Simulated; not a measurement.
# CuNiSn2, a composed functional: a self-consistent calculation at fixed positions

Program: an electronic-structure code (development build), plane waves with its own PAW datasets. The cell is a known structure type with other elements put in, then strained and with its atoms displaced. It was generated, and needn't be a real material.

## Input

Lengths are in Å, energies in eV and positions fractional. Keys for the starting density, mixing and convergence are left out.

```yaml
crystal:
  lattice:
    - [3.846561, 0.002856, -0.008075]
    - [-1.920807, 3.415397, -0.020225]
    - [-0.010242, -0.035534, 5.120065]
  atoms:
    - { symbol: Cu, position: [0.014774, 0.066607, 0.975414] }
    - { symbol: Ni, position: [0.137436, 0.014806, 0.499989] }
    - { symbol: Sn, position: [0.437837, 0.742455, 0.232056] }
    - { symbol: Sn, position: [0.678916, 0.324093, 0.705036] }
kpoints:
  mp_grid: { grid: [3, 3, 2], shift: [0, 0, 0] }
magnetization:
  spin_polarized: false
scf:
  occupations: { method: fermi_dirac }
hamiltonian:
  pseudopotentials: { kind: paw }
  xc:
    exchange: hjs_pbesol
    correlation: pbesol
    exx: { coeff: 0.196, omega: 0.219 }
basis:
  ecutwfc: 420
```

## Result

The hybrid ran on the mesh above. Its free energy and density were then corrected to a 5×5×4 mesh, by adding the change that a PBEsol run showed between the two meshes.

- Free energy: -24344.3205 eV per cell, -6086.0801 eV per atom (its zero depends on the PAW datasets)
- Valence electrons: 65
- k-points at the start of the run: 10
- Spin: not polarised

Electrons near each atom are the smooth valence density's integral over a sphere (radii in Å: Cu 1.40, Ni 1.38, Sn 1.40). The spheres may overlap, only waves up to 11 Å⁻¹ are summed, and the values aren't ionic charges.

| Atom | Electrons |
|---|---|
| Cu 1 | 18.96 |
| Ni 2 | 18.32 |
| Sn 3 | 12.42 |
| Sn 4 | 12.66 |

Long-wave Fourier components of the smooth valence density, as its integral over the cell times exp(-iG·r), in electrons:

| h k l | d, Å | Re | Im |
|---|---|---|---|
| 0 0 1 | 5.120 | -1.16 | 2.28 |
| 0 1 0 | 3.417 | 24.0 | -6.66 |
| 1 0 0 | 3.354 | 12.5 | -7.75 |
| 1 -1 0 | 3.350 | 16.3 | -3.80 |
| 0 1 -1 | 2.861 | -14.8 | -0.69 |
| 0 1 1 | 2.824 | 15.6 | -2.63 |
| 1 0 -1 | 2.819 | 14.8 | 0.58 |
| 1 -1 1 | 2.807 | 17.0 | 16.4 |
| 1 -1 -1 | 2.799 | -7.45 | 16.1 |
| 1 0 1 | 2.792 | -3.77 | 12.6 |
| 0 0 2 | 2.560 | 12.6 | -1.27 |
| 0 1 -2 | 2.062 | 23.1 | -11.3 |
| 1 0 -2 | 2.045 | 22.2 | -17.1 |
| 1 -1 2 | 2.037 | 20.3 | 0.16 |

This state isn't known to be the ground state.
